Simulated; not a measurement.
# Ge2Pr2, PBE: a self-consistent calculation at fixed positions

Program: an electronic-structure code (development build), plane waves with its own PAW datasets. The cell is strained, with displaced atoms. It was generated, and needn't be a real material.

## Input

Lengths are in Å, energies in eV and positions fractional. Keys for the starting density, mixing and convergence are left out.

```yaml
crystal:
  lattice:
    - [4.357792, 0.019145, -0.014117]
    - [2.155151, -5.5419, 0.052679]
    - [0.012823, 0.043751, -4.118446]
  atoms:
    - { symbol: Ge, position: [0.098047, 0.846609, 0.786142] }
    - { symbol: Ge, position: [0.911147, 0.157862, 0.223131] }
    - { symbol: Pr, position: [0.400704, 0.264412, 0.715418] }
    - { symbol: Pr, position: [0.663658, 0.702274, 0.257795] }
kpoints:
  mp_grid: { grid: [5, 3, 5], shift: [0.0, 0.0, 0.5] }
magnetization:
  spin_polarized: false
scf:
  occupations: { method: fermi_dirac }
  lower_state_search: "off"
hamiltonian:
  pseudopotentials: { kind: paw }
  xc: pbe
basis:
  ecutwfc: 420
```

## Result

- Free energy: -22460.9436 eV per cell, -5615.2359 eV per atom (its zero depends on the PAW datasets)
- Energy extrapolated to zero smearing: -22460.5101 eV per cell
- Valence electrons: 54
- k-points at the start of the run: 38
- Spin: not polarised

Electrons near each atom are the smooth valence density's integral over a sphere (radii in Å: Ge 1.40, Pr 1.40). The spheres may overlap, only waves up to 11 Å⁻¹ are summed, and the values aren't ionic charges.

| Atom | Electrons |
|---|---|
| Ge 1 | 13.05 |
| Ge 2 | 13.09 |
| Pr 3 | 10.48 |
| Pr 4 | 10.44 |

Long-wave Fourier components of the smooth valence density, as the integral over the cell of the density times exp(-iG·r), in electrons:

| h k l | d, Å | Re | Im |
|---|---|---|---|
| 0 1 0 | 5.550 | 10.0 | -0.61 |
| 0 0 1 | 4.118 | 2.36 | -0.30 |
| 1 0 0 | 4.068 | 8.16 | 1.64 |
| 1 1 0 | 4.045 | 11.5 | 0.03 |
| 0 1 -1 | 3.341 | 6.86 | 0.03 |
| 0 1 1 | 3.274 | -2.13 | 3.01 |
| 1 0 1 | 2.914 | 22.1 | -1.81 |
| 1 1 -1 | 2.888 | 19.6 | -1.79 |
| 1 1 1 | 2.882 | -11.1 | 0.36 |
| 1 0 -1 | 2.874 | -13.5 | 1.85 |
| 1 -1 0 | 2.833 | 8.28 | -2.62 |
| 1 2 0 | 2.809 | 12.8 | -0.14 |
| 0 2 0 | 2.775 | -16.1 | -1.70 |
| 1 -1 1 | 2.356 | 19.0 | -1.37 |

This state isn't known to be the ground state. Spin polarisation was switched off, and a magnetic state may lie much lower.
